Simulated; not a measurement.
# Sn4La2Cu4, PBE +U: a self-consistent calculation at fixed positions

Program: an electronic-structure code (development build), plane waves with its own PAW datasets. The cell is a known structure type with other elements put in, at an estimated volume. It was generated, and needn't be a real material.

## Input

Lengths are in Å, energies in eV and positions fractional. Keys for the starting density, mixing and convergence are left out.

```yaml
crystal:
  lattice:
    - [2.250542, 6.751625, -5.14078]
    - [4.501083, 0.0, 0.0]
    - [-2.250542, 2.250541, 5.14078]
  atoms:
    - { symbol: Sn, position: [0.3125, 0.375, 0.0625] }
    - { symbol: Sn, position: [0.8125, 0.375, 0.5625] }
    - { symbol: Sn, position: [0.1875, 0.625, 0.4375] }
    - { symbol: Sn, position: [0.6875, 0.625, 0.9375] }
    - { symbol: La, position: [0.0, 0.0, 0.0] }
    - { symbol: La, position: [0.5, 0.0, 0.5] }
    - { symbol: Cu, position: [0.125, 0.25, 0.625], spin: 1.0 }
    - { symbol: Cu, position: [0.625, 0.25, 0.125], spin: 1.0 }
    - { symbol: Cu, position: [0.375, 0.75, 0.875], spin: 1.0 }
    - { symbol: Cu, position: [0.875, 0.75, 0.375], spin: 1.0 }
kpoints:
  mp_grid: { grid: [3, 5, 4], shift: [0.5, 0.5, 0.5] }
magnetization:
  spin_polarized: true
scf:
  occupations: { method: methfessel_paxton, width: 0.0134 }
hamiltonian:
  pseudopotentials: { kind: paw }
  xc: pbe
  hubbard:
    sites: [{ species: Cu, l: d, u_eff: 3.79 }]
    projectors: all-electron-ortho-atomic
basis:
  ecutwfc: 420
```

## Result

- Free energy: -63099.7762 eV per cell, -6309.9776 eV per atom (its zero depends on the PAW datasets)
- Energy extrapolated to zero smearing: -63099.7761 eV per cell
- Valence electrons: 154
- k-points at the start of the run: 30
- Spin: collinear, with every site's spin moment under 0.01 μB

Electrons near each atom are the smooth valence density's integral over a sphere (radii in Å: Sn 1.40, La 1.40, Cu 1.40). The spheres may overlap, only waves up to 11 Å⁻¹ are summed, and the values aren't ionic charges.

| Atom | Electrons |
|---|---|
| Sn 1 | 12.59 |
| Sn 2 | 12.59 |
| Sn 3 | 12.59 |
| Sn 4 | 12.59 |
| La 5 | 8.12 |
| La 6 | 8.12 |
| Cu 7 | 18.66 |
| Cu 8 | 18.66 |
| Cu 9 | 18.66 |
| Cu 10 | 18.66 |

Long-wave Fourier components of the smooth valence density, as the integral over the cell of the density times exp(-iG·r), in electrons:

| h k l | d, Å | Re | Im |
|---|---|---|---|
| 1 0 -1 | 5.141 | -53.9 | 0.00 |
| 2 0 0 | 4.123 | -16.7 | 0.00 |
| 0 1 0 | 4.123 | -16.7 | 0.00 |
| 1 1 -1 | 4.123 | -16.7 | 0.00 |
| 1 0 1 | 4.123 | -16.7 | 0.00 |
| 1 -1 1 | 3.183 | -17.1 | 0.00 |
| 2 1 0 | 3.183 | -17.1 | 0.00 |
| 3 0 -1 | 2.727 | 27.7 | 0.00 |
| 1 -1 -1 | 2.727 | 27.7 | 0.00 |
| 2 1 -2 | 2.727 | 27.7 | 0.00 |
| 0 0 2 | 2.727 | 27.7 | 0.00 |
| 2 -1 0 | 2.706 | 62.0 | 0.00 |
| 3 1 -1 | 2.706 | 62.0 | 0.00 |
| 0 1 -2 | 2.706 | 62.0 | 0.00 |

This state isn't known to be the ground state.
